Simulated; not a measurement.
# Bi6Se6, PBEsol with spin-orbit coupling: a self-consistent calculation at fixed positions

Program: an electronic-structure code (development build), plane waves with its own PAW datasets. The cell is a known structure type with other elements put in, then strained and with its atoms displaced. It was generated, and needn't be a real material.

## Input

Lengths are in Å, energies in eV and positions fractional. Keys for the starting density, mixing and convergence are left out.

```yaml
crystal:
  lattice:
    - [2.060135, 3.606383, 0.01233]
    - [-2.256541, 3.719778, 0.04443]
    - [-0.174193, 0.177834, 24.050916]
  atoms:
    - { symbol: Bi, position: [0.007999, 0.035474, 0.121277] }
    - { symbol: Bi, position: [0.972514, 0.991481, 0.880432] }
    - { symbol: Bi, position: [0.341343, 0.337126, 0.297075] }
    - { symbol: Bi, position: [0.650396, 0.663556, 0.715096] }
    - { symbol: Bi, position: [0.672533, 0.636765, 0.458828] }
    - { symbol: Bi, position: [0.334844, 0.326173, 0.541561] }
    - { symbol: Se, position: [0.362427, 0.301, 0.070332] }
    - { symbol: Se, position: [0.637935, 0.673718, 0.950705] }
    - { symbol: Se, position: [0.685162, 0.639816, 0.214172] }
    - { symbol: Se, position: [0.326154, 0.30741, 0.791995] }
    - { symbol: Se, position: [0.008931, 0.008197, 0.368708] }
    - { symbol: Se, position: [0.988184, 0.956328, 0.624718] }
kpoints:
  mp_grid: { grid: [5, 5, 1], shift: [0.5, 0.0, 0.0] }
magnetization:
  noncollinear: true
  spin_orbit: true
scf:
  occupations: { method: gaussian, width: 0.0396 }
hamiltonian:
  pseudopotentials: { kind: paw_fr }
  xc: pbesol
basis:
  ecutwfc: 420
```

## Result

- Free energy: -106245.0063 eV per cell, -8853.7505 eV per atom (its zero depends on the PAW datasets)
- Energy extrapolated to zero smearing: -106245.0053 eV per cell
- Valence electrons: 186
- k-points at the start of the run: 13
- Spin: spinor wavefunctions, with every site's spin moment under 0.01 μB

Electrons near each atom are the smooth valence density's integral over a sphere (radii in Å: Bi 1.40, Se 1.40). The spheres may overlap, only waves up to 11 Å⁻¹ are summed, and the values aren't ionic charges.

| Atom | Electrons |
|---|---|
| Bi 1 | 12.80 |
| Bi 2 | 12.64 |
| Bi 3 | 12.66 |
| Bi 4 | 12.65 |
| Bi 5 | 12.80 |
| Bi 6 | 12.80 |
| Se 7 | 15.02 |
| Se 8 | 14.78 |
| Se 9 | 14.82 |
| Se 10 | 14.85 |
| Se 11 | 14.84 |
| Se 12 | 14.77 |

Long-wave Fourier components of the smooth valence density, as its integral over the cell times exp(-iG·r), in electrons:

| h k l | d, Å | Re | Im |
|---|---|---|---|
| 0 0 1 | 24.047 | 0.50 | -2.35 |
| 0 0 2 | 12.024 | -4.42 | -0.18 |
| 0 0 3 | 8.016 | -2.87 | -1.70 |
| 0 0 4 | 6.012 | -9.97 | -5.47 |
| 0 0 5 | 4.809 | -10.3 | 6.57 |
| 0 0 6 | 4.008 | -18.1 | 7.11 |
| 0 1 0 | 3.804 | 0.58 | -2.97 |
| 0 1 1 | 3.769 | -6.15 | 0.86 |
| 0 1 -1 | 3.746 | 2.59 | -5.53 |
| 1 1 0 | 3.659 | 0.94 | -1.16 |
| 0 1 2 | 3.648 | -0.70 | 1.17 |
| 1 0 0 | 3.632 | -3.13 | 1.64 |
| 1 1 1 | 3.625 | -12.5 | -5.54 |
| 1 1 -1 | 3.610 | -0.13 | -1.38 |

This state isn't known to be the ground state.
